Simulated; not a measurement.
# Sr2Au2Bi2Pt, r2SCAN: a self-consistent calculation at fixed positions

Program: an electronic-structure code (development build), plane waves with its own PAW datasets. The cell is a crystal's, with a point defect. It was generated, and needn't be a real material.

## Input

Lengths are in Å, energies in eV and positions fractional. Keys for the starting density, mixing and convergence are left out.

```yaml
crystal:
  lattice:
    - [2.500217, 4.40065, 0.001055]
    - [-2.437743, 4.36458, -0.031188]
    - [0.058346, -0.031482, 9.005735]
  atoms:
    - { symbol: Sr, position: [0.331137, 0.348046, 0.24095] }
    - { symbol: Sr, position: [0.663163, 0.65789, 0.751831] }
    - { symbol: Au, position: [0.983887, 0.000694, 0.991515] }
    - { symbol: Au, position: [9.4e-05, 0.988974, 0.504376] }
    - { symbol: Bi, position: [0.342761, 0.306187, 0.745427] }
    - { symbol: Bi, position: [0.641853, 0.706505, 0.240207] }
    - { symbol: Pt, position: [0.641886, 0.868377, 0.464902] }
kpoints:
  mp_grid: { grid: [4, 4, 2], shift: [0.5, 0.5, 0.5] }
magnetization:
  spin_polarized: false
scf:
  occupations: { method: fermi_dirac }
  lower_state_search: "off"
hamiltonian:
  pseudopotentials: { kind: paw }
  xc: r2scan
basis:
  ecutwfc: 500
```

## Result

- Free energy: -70792.0764 eV per cell, -10113.1538 eV per atom (its zero depends on the PAW datasets)
- Energy extrapolated to zero smearing: -70792.0231 eV per cell
- Valence electrons: 106
- k-points at the start of the run: 16
- Spin: not polarised

Electrons near each atom are the smooth valence density's integral over a sphere (radii in Å: Sr 1.40, Au 1.40, Bi 1.40, Pt 1.40). The spheres may overlap, only waves up to 11 Å⁻¹ are summed, and the values aren't ionic charges.

| Atom | Electrons |
|---|---|
| Sr 1 | 8.21 |
| Sr 2 | 8.25 |
| Au 3 | 17.68 |
| Au 4 | 18.08 |
| Bi 5 | 12.99 |
| Bi 6 | 13.51 |
| Pt 7 | 17.78 |

Long-wave Fourier components of the smooth valence density, as its integral over the cell times exp(-iG·r), in electrons:

| h k l | d, Å | Re | Im |
|---|---|---|---|
| 0 0 1 | 9.005 | -15.5 | -2.19 |
| 0 0 2 | 4.503 | 7.89 | 4.29 |
| 1 1 0 | 4.382 | -2.40 | 3.27 |
| 1 0 0 | 4.329 | 1.84 | 11.7 |
| 0 1 0 | 4.275 | 25.4 | 11.6 |
| 1 1 -1 | 3.951 | 18.0 | -4.83 |
| 1 1 1 | 3.929 | 7.21 | 2.96 |
| 1 0 1 | 3.913 | 15.7 | -4.58 |
| 1 0 -1 | 3.889 | -0.39 | -11.6 |
| 0 1 -1 | 3.884 | -20.2 | -8.46 |
| 0 1 1 | 3.840 | 2.33 | -11.3 |
| 1 1 -2 | 3.151 | 28.3 | 5.97 |
| 1 0 2 | 3.133 | 28.3 | 8.44 |
| 1 1 2 | 3.129 | 27.5 | -0.44 |

This state isn't known to be the ground state.
